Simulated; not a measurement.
# DyPd, a composed functional: a self-consistent calculation at fixed positions

Program: an electronic-structure code (development build), plane waves with its own PAW datasets. The cell is a known structure type with other elements put in, at an estimated volume. It was generated, and needn't be a real material.

## Input

Lengths are in Å, energies in eV and positions fractional. Keys for the starting density, mixing and convergence are left out.

```yaml
crystal:
  lattice:
    - [3.405644, 0.0, 0.0]
    - [0.0, 3.405644, 0.0]
    - [0.0, 0.0, 3.405644]
  atoms:
    - { symbol: Dy, position: [0.5, 0.5, 0.5] }
    - { symbol: Pd, position: [0.0, 0.0, 0.0] }
kpoints:
  mp_grid: { grid: [3, 3, 3], shift: [0, 0, 0] }
magnetization:
  spin_polarized: false
scf:
  occupations: { method: fermi_dirac, width: 0.0307 }
hamiltonian:
  pseudopotentials: { kind: paw }
  xc: { preset: r2scan0, exx: 0.367 }
basis:
  ecutwfc: 500
```

## Result

The hybrid ran on the mesh above. Its free energy and density were then corrected to a 5×5×5 mesh, by adding the change that an r2SCAN run showed between the two meshes.

- Free energy: -17592.0178 eV per cell, -8796.0089 eV per atom (its zero depends on the PAW datasets)
- Valence electrons: 38
- Spin: not polarised

Electrons near each atom are the smooth valence density's integral over a sphere (radii in Å: Dy 1.40, Pd 1.40). The spheres may overlap, only waves up to 11 Å⁻¹ are summed, and the values aren't ionic charges.

| Atom | Electrons |
|---|---|
| Dy 1 | 18.09 |
| Pd 2 | 17.47 |

Long-wave Fourier components of the smooth valence density, as its integral over the cell times exp(-iG·r), in electrons:

| h k l | d, Å | Re | Im |
|---|---|---|---|
| 0 0 1 | 3.406 | -0.97 | 0.00 |
| 0 1 0 | 3.406 | -0.97 | 0.00 |
| 1 0 0 | 3.406 | -0.97 | 0.00 |
| 0 1 1 | 2.408 | 20.2 | 0.00 |
| 0 1 -1 | 2.408 | 20.2 | 0.00 |
| 1 0 1 | 2.408 | 20.2 | 0.00 |
| 1 0 -1 | 2.408 | 20.2 | 0.00 |
| 1 1 0 | 2.408 | 20.2 | 0.00 |
| 1 -1 0 | 2.408 | 20.2 | 0.00 |
| 1 1 1 | 1.966 | -1.52 | 0.00 |
| 1 1 -1 | 1.966 | -1.52 | 0.00 |
| 1 -1 1 | 1.966 | -1.52 | 0.00 |
| 1 -1 -1 | 1.966 | -1.39 | 0.00 |
| 0 0 2 | 1.703 | 12.6 | 0.00 |

A later search on this cell and these settings reached a lower state, so the state above isn't the ground state.
